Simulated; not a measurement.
# Ni2O2Cl2H2, PBE: a self-consistent calculation at fixed positions

Program: an electronic-structure code (development build), plane waves with its own PAW datasets. The cell is a known structure type with other elements put in, at an estimated volume. It was generated, and needn't be a real material.

## Input

Lengths are in Å, energies in eV and positions fractional. Keys for the starting density, mixing and convergence are left out.

```yaml
crystal:
  lattice:
    - [3.37771178, 0.0, 0.0]
    - [-1.68885589, 2.92518419, 0.0]
    - [0.0, 0.0, 9.42907588]
  atoms:
    - { symbol: Ni, position: [0.3333, 0.6667, 0.00791], spin: 2, spin_axis: [0.44721, 0.0, 0.89443] }
    - { symbol: Ni, position: [0.6666, 0.3333, 0.50791], spin: 2, spin_axis: [0.44721, 0.0, -0.89443] }
    - { symbol: O, position: [0.0, 0.0, 0.0892] }
    - { symbol: O, position: [0.0, 0.0, 0.5892] }
    - { symbol: Cl, position: [0.3333, 0.6667, 0.3433] }
    - { symbol: Cl, position: [0.6666, 0.3333, 0.8433] }
    - { symbol: H, position: [0.0, 0.0, 0.18] }
    - { symbol: H, position: [0.0, 0.0, 0.68] }
kpoints:
  mp_grid: { grid: [6, 6, 2], shift: [0.0, 0.0, 0.5] }
magnetization:
  noncollinear: true
  spin_orbit: false
scf:
  occupations: { method: fermi_dirac }
hamiltonian:
  pseudopotentials: { kind: paw }
  xc: pbe
basis:
  ecutwfc: 420
```

## Result

- Free energy: -15004.8586 eV per cell, -1875.6073 eV per atom (its zero depends on the PAW datasets)
- Energy extrapolated to zero smearing: -15004.8569 eV per cell
- Valence electrons: 64
- k-points at the start of the run: 21
- Spin: spinor wavefunctions
- Total spin moment of the cell: about (0.0, 0.0, 0.0) μB

Electrons near each atom are the smooth valence density's integral over a sphere (radii in Å: Ni 1.38, O 0.95, Cl 1.28, H 0.66). The spheres may overlap, only waves up to 11 Å⁻¹ are summed, and the values aren't ionic charges. The spin moments are the program's own, under a smooth weight round each atom that overlaps its neighbours', so an atom can show some of a neighbour's spin and they needn't add up to the total.

| Atom | Electrons | Spin moment (x, y, z), μB |
|---|---|---|
| Ni 1 | 17.28 | 0.00, 0.00, 1.53 |
| Ni 2 | 17.28 | 0.00, 0.00, -1.53 |
| O 3 | 5.94 | 0.00, 0.00, 0.27 |
| O 4 | 5.94 | 0.00, 0.00, -0.27 |
| Cl 5 | 6.27 | 0.00, 0.00, -0.17 |
| Cl 6 | 6.27 | 0.00, 0.00, 0.17 |
| H 7 | 1.40 | 0.00, 0.00, 0.12 |
| H 8 | 1.40 | 0.00, 0.00, -0.12 |

Long-wave Fourier components of the smooth valence density, as the integral over the cell of the density times exp(-iG·r), in electrons:

| h k l | d, Å | Re | Im |
|---|---|---|---|
| 0 0 2 | 4.715 | 30.9 | -4.13 |
| 1 0 0 | 2.925 | -6.87 | -0.01 |
| 1 -1 0 | 2.925 | -6.87 | -0.01 |
| 0 1 0 | 2.925 | -6.86 | 0.00 |
| 1 0 1 | 2.794 | -5.63 | -19.5 |
| 1 0 -1 | 2.794 | 5.64 | -19.5 |
| 1 -1 1 | 2.794 | 5.63 | 19.5 |
| 1 -1 -1 | 2.794 | -5.64 | 19.5 |
| 0 1 1 | 2.794 | 5.64 | 19.5 |
| 0 1 -1 | 2.794 | -5.64 | 19.5 |
| 1 0 2 | 2.486 | -8.32 | -8.84 |
| 1 0 -2 | 2.486 | -8.32 | 8.84 |
| 1 -1 2 | 2.486 | -8.32 | -8.84 |
| 1 -1 -2 | 2.486 | -8.32 | 8.84 |

This state isn't known to be the ground state.
